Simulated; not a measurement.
# BaTi2O3, a composed functional: a self-consistent calculation at fixed positions

Program: an electronic-structure code (development build), plane waves with its own PAW datasets. The cell is a known structure type with other elements put in, at an estimated volume. It was generated, and needn't be a real material.

## Input

Lengths are in Å, energies in eV and positions fractional. Keys for the starting density, mixing and convergence are left out.

```yaml
crystal:
  lattice:
    - [0.0, 0.0, 3.57991914]
    - [0.0, -4.41946669, 0.0]
    - [5.52660046, 2.20973285, -1.78995907]
  atoms:
    - { symbol: Ba, position: [0.5, 0.0, 0.0] }
    - { symbol: Ti, position: [0.1883, 0.6883, 0.3766], spin: 1.0 }
    - { symbol: Ti, position: [0.8117, 0.3117, 0.6234], spin: -1.0 }
    - { symbol: O, position: [0.203, 0.203, 0.406] }
    - { symbol: O, position: [0.797, 0.797, 0.594] }
    - { symbol: O, position: [0.0, 0.5, 0.0] }
kpoints:
  mp_grid: { grid: [5, 5, 3], shift: [0, 0, 0] }
magnetization:
  spin_polarized: true
scf:
  occupations: { method: methfessel_paxton, width: 0.1144 }
hamiltonian:
  pseudopotentials: { kind: paw }
  xc:
    exchange: pbe
    correlation: pbe
    exx: { coeff: 0.147, omega: 0.274 }
basis:
  ecutwfc: 420
```

## Result

- Free energy: -12659.1552 eV per cell, -2109.8592 eV per atom (its zero depends on the PAW datasets)
- Energy extrapolated to zero smearing: -12659.1557 eV per cell
- Valence electrons: 52
- k-points at the start of the run: 38
- Spin: collinear
- Total spin moment of the cell: about 0.0 μB

Electrons near each atom are the smooth valence density's integral over a sphere (radii in Å: Ba 1.40, Ti 1.40, O 0.95). The spheres may overlap, only waves up to 11 Å⁻¹ are summed, and the values aren't ionic charges. The spin moments are the program's own, from other spheres that don't overlap.

| Atom | Electrons | Spin moment, μB |
|---|---|---|
| Ba 1 | 7.46 | 0.00 |
| Ti 2 | 11.00 | 0.84 |
| Ti 3 | 11.00 | -0.84 |
| O 4 | 5.69 | 0.01 |
| O 5 | 5.69 | -0.01 |
| O 6 | 5.66 | 0.00 |

Long-wave Fourier components of the smooth valence density, as its integral over the cell times exp(-iG·r), in electrons:

| h k l | d, Å | Re | Im |
|---|---|---|---|
| 0 0 1 | 5.527 | -11.0 | 0.00 |
| 0 1 0 | 4.104 | -3.55 | 0.00 |
| 0 1 -1 | 4.104 | -3.55 | 0.00 |
| 1 0 0 | 3.406 | 9.40 | 0.00 |
| 1 0 -1 | 3.406 | 9.40 | 0.00 |
| 0 1 1 | 2.830 | 4.79 | 0.00 |
| 0 1 -2 | 2.830 | 4.79 | 0.00 |
| 1 1 -1 | 2.782 | -12.3 | 0.00 |
| 1 -1 0 | 2.782 | -12.3 | 0.00 |
| 0 0 2 | 2.763 | 10.7 | 0.00 |
| 1 0 1 | 2.567 | -16.4 | 0.00 |
| 1 0 -2 | 2.567 | -16.4 | 0.00 |
| 1 -1 1 | 2.485 | -3.76 | 0.00 |
| 1 1 0 | 2.485 | -3.76 | 0.00 |

This state isn't known to be the ground state.
